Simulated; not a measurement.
# Pd2SnMn, PBE: a self-consistent calculation at fixed positions

Program: an electronic-structure code (development build), plane waves with its own PAW datasets. The cell is strained, with displaced atoms. It was generated, and needn't be a real material.

## Input

Lengths are in Å, energies in eV and positions fractional. Keys for the starting density, mixing and convergence are left out.

```yaml
crystal:
  lattice:
    - [-0.051129, 3.116663, 3.1847]
    - [3.177007, -0.014701, 3.148273]
    - [3.279188, 3.182417, -0.116883]
  atoms:
    - { symbol: Pd, position: [0.495019, 0.495203, 0.483844] }
    - { symbol: Sn, position: [0.792377, 0.771204, 0.736544] }
    - { symbol: Mn, position: [0.300635, 0.218059, 0.258303] }
    - { symbol: Pd, position: [0.013469, 0.987229, 0.010545] }
kpoints:
  mp_grid: { grid: [5, 5, 5], shift: [0.5, 0.0, 0.5] }
magnetization:
  spin_polarized: false
scf:
  occupations: { method: fermi_dirac }
  lower_state_search: "off"
hamiltonian:
  pseudopotentials: { kind: paw }
  xc: pbe
basis:
  ecutwfc: 420
```

## Result

- Free energy: -23868.2028 eV per cell, -5967.0507 eV per atom (its zero depends on the PAW datasets)
- Energy extrapolated to zero smearing: -23868.0582 eV per cell
- Valence electrons: 65
- k-points at the start of the run: 63
- Spin: not polarised

Electrons near each atom are the smooth valence density's integral over a sphere (radii in Å: Pd 1.40, Sn 1.40, Mn 1.40). The spheres may overlap, only waves up to 11 Å⁻¹ are summed, and the values aren't ionic charges.

| Atom | Electrons |
|---|---|
| Pd 1 | 17.39 |
| Sn 2 | 12.36 |
| Mn 3 | 14.28 |
| Pd 4 | 17.37 |

Long-wave Fourier components of the smooth valence density, as its integral over the cell times exp(-iG·r), in electrons:

| h k l | d, Å | Re | Im |
|---|---|---|---|
| 0 0 1 | 3.816 | -1.40 | -4.36 |
| 1 0 0 | 3.713 | -1.17 | -3.40 |
| 0 1 0 | 3.661 | 3.54 | -1.29 |
| 1 1 1 | 3.638 | -0.82 | -0.68 |
| 0 1 1 | 3.251 | 5.20 | 0.61 |
| 1 1 0 | 3.221 | 5.88 | 5.37 |
| 1 0 1 | 3.156 | 5.69 | 5.24 |
| 1 0 -1 | 2.344 | 32.6 | -5.25 |
| 0 1 -1 | 2.283 | 31.8 | 1.47 |
| 1 1 2 | 2.281 | 31.5 | -2.16 |
| 1 -1 0 | 2.248 | 30.5 | -6.36 |
| 1 2 1 | 2.236 | 30.8 | -0.59 |
| 2 1 1 | 2.227 | 29.2 | -6.82 |
| 0 1 2 | 1.992 | -0.35 | 0.18 |

This state isn't known to be the ground state.
